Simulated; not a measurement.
# LuCu5Mg2Na2Sb2, BLYP: a self-consistent calculation at fixed positions

Program: an electronic-structure code (development build), plane waves with its own PAW datasets. The cell is a stack of two films. It was generated, and needn't be a real material.

## Input

Lengths are in Å, energies in eV and positions fractional. Keys for the starting density, mixing and convergence are left out.

```yaml
crystal:
  lattice:
    - [7.197345, -0.040631, -0.089831]
    - [-0.026646, 4.800233, 0.036816]
    - [-0.100217, 0.062627, 8.093268]
  atoms:
    - { symbol: Lu, position: [0.623466, 0.325773, 0.085417] }
    - { symbol: Cu, position: [0.265682, 0.58637, 0.089924] }
    - { symbol: Cu, position: [0.254481, 0.054376, 0.073993] }
    - { symbol: Cu, position: [0.01837, 0.312339, 0.230631] }
    - { symbol: Cu, position: [0.518142, 0.831435, 0.215012] }
    - { symbol: Cu, position: [0.879154, 0.81478, 0.063742] }
    - { symbol: Mg, position: [0.950815, 0.430256, 0.49437] }
    - { symbol: Mg, position: [0.968864, 0.91639, 0.785823] }
    - { symbol: Na, position: [0.600961, 0.936186, 0.491056] }
    - { symbol: Na, position: [0.316729, 0.411194, 0.794346] }
    - { symbol: Sb, position: [0.186525, 0.929407, 0.512604] }
    - { symbol: Sb, position: [0.734514, 0.436081, 0.787632] }
kpoints:
  mp_grid: { grid: [3, 4, 3], shift: [0.5, 0.5, 0.5] }
magnetization:
  spin_polarized: false
scf:
  occupations: { method: fermi_dirac }
  lower_state_search: "off"
hamiltonian:
  pseudopotentials: { kind: paw }
  xc: blyp
basis:
  ecutwfc: 420
```

## Result

- Free energy: -67761.2695 eV per cell, -5646.7725 eV per atom (its zero depends on the PAW datasets)
- Energy extrapolated to zero smearing: -67761.2117 eV per cell
- Valence electrons: 188
- k-points at the start of the run: 18
- Spin: not polarised

Electrons near each atom are the smooth valence density's integral over a sphere (radii in Å: Lu 1.40, Cu 1.40, Mg 1.40, Na 1.40, Sb 1.40). The spheres may overlap, only waves up to 11 Å⁻¹ are summed, and the values aren't ionic charges.

| Atom | Electrons |
|---|---|
| Lu 1 | 22.98 |
| Cu 2 | 18.61 |
| Cu 3 | 18.57 |
| Cu 4 | 18.42 |
| Cu 5 | 18.56 |
| Cu 6 | 18.29 |
| Mg 7 | 9.00 |
| Mg 8 | 9.00 |
| Na 9 | 8.36 |
| Na 10 | 8.35 |
| Sb 11 | 13.16 |
| Sb 12 | 13.37 |

Long-wave Fourier components of the smooth valence density, as its integral over the cell times exp(-iG·r), in electrons:

| h k l | d, Å | Re | Im |
|---|---|---|---|
| 0 0 1 | 8.091 | 50.9 | -42.0 |
| 1 0 0 | 7.195 | 5.98 | -4.62 |
| 1 0 -1 | 5.444 | -1.18 | -8.51 |
| 1 0 1 | 5.312 | -21.4 | 7.87 |
| 0 1 0 | 4.800 | 0.38 | -0.85 |
| 0 1 1 | 4.156 | -9.64 | -10.9 |
| 0 1 -1 | 4.101 | -12.6 | 4.09 |
| 0 0 2 | 4.045 | 9.88 | -55.6 |
| 1 -1 0 | 4.013 | -5.33 | -7.96 |
| 1 1 0 | 3.973 | 4.89 | -16.1 |
| 1 -1 -1 | 3.634 | -8.40 | -35.3 |
| 2 0 0 | 3.598 | -5.84 | -9.63 |
| 1 1 -1 | 3.568 | 36.8 | 5.28 |
| 1 1 1 | 3.565 | -2.11 | 40.6 |

This state isn't known to be the ground state.
